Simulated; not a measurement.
# Cd2Te2, PBE with spin-orbit coupling: a self-consistent calculation at fixed positions

Program: an electronic-structure code (development build), plane waves with its own PAW datasets. The cell is strained, with displaced atoms. It was generated, and needn't be a real material.

## Input

Lengths are in Å, energies in eV and positions fractional. Keys for the starting density, mixing and convergence are left out.

```yaml
crystal:
  lattice:
    - [-3.196992, 0.070412, 3.341522]
    - [3.06254, -0.028397, 3.207071]
    - [-0.098808, 6.468183, 0.042015]
  atoms:
    - { symbol: Cd, position: [0.983496, 0.994692, 0.985345] }
    - { symbol: Cd, position: [0.516673, 0.503582, 0.504564] }
    - { symbol: Te, position: [0.987768, 0.487351, 0.255002] }
    - { symbol: Te, position: [0.504336, 0.033782, 0.752762] }
kpoints:
  mp_grid: { grid: [4, 4, 3], shift: [0.0, 0.5, 0.5] }
magnetization:
  noncollinear: true
  spin_orbit: true
scf:
  occupations: { method: methfessel_paxton, width: 0.0192 }
hamiltonian:
  pseudopotentials: { kind: paw_fr }
  xc: pbe
basis:
  ecutwfc: 420
```

## Result

- Free energy: -30481.1462 eV per cell, -7620.2866 eV per atom (its zero depends on the PAW datasets)
- Energy extrapolated to zero smearing: -30481.1462 eV per cell
- Valence electrons: 72
- k-points at the start of the run: 24
- Spin: spinor wavefunctions, with every site's spin moment under 0.01 μB

Electrons near each atom are the smooth valence density's integral over a sphere (radii in Å: Cd 1.40, Te 1.40). The spheres may overlap, only waves up to 11 Å⁻¹ are summed, and the values aren't ionic charges.

| Atom | Electrons |
|---|---|
| Cd 1 | 18.77 |
| Cd 2 | 18.81 |
| Te 3 | 14.20 |
| Te 4 | 14.24 |

Long-wave Fourier components of the smooth valence density, as its integral over the cell times exp(-iG·r), in electrons:

| h k l | d, Å | Re | Im |
|---|---|---|---|
| 0 0 1 | 6.465 | -0.27 | 2.15 |
| 1 0 0 | 4.618 | -0.03 | 4.75 |
| 0 1 0 | 4.430 | -0.24 | -2.64 |
| 1 0 1 | 3.814 | 30.3 | -21.6 |
| 1 0 -1 | 3.704 | 29.2 | 21.1 |
| 0 1 -1 | 3.678 | 29.2 | -22.5 |
| 0 1 1 | 3.631 | 31.8 | 22.6 |
| 1 1 0 | 3.272 | 8.32 | 0.95 |
| 0 0 2 | 3.233 | 7.92 | 2.73 |
| 1 -1 0 | 3.127 | 8.24 | -1.94 |
| 1 1 1 | 2.933 | -3.67 | 5.29 |
| 1 1 -1 | 2.905 | 3.77 | 1.82 |
| 1 -1 1 | 2.849 | 1.70 | 3.66 |
| 1 -1 -1 | 2.782 | -1.48 | 0.24 |

This state isn't known to be the ground state.
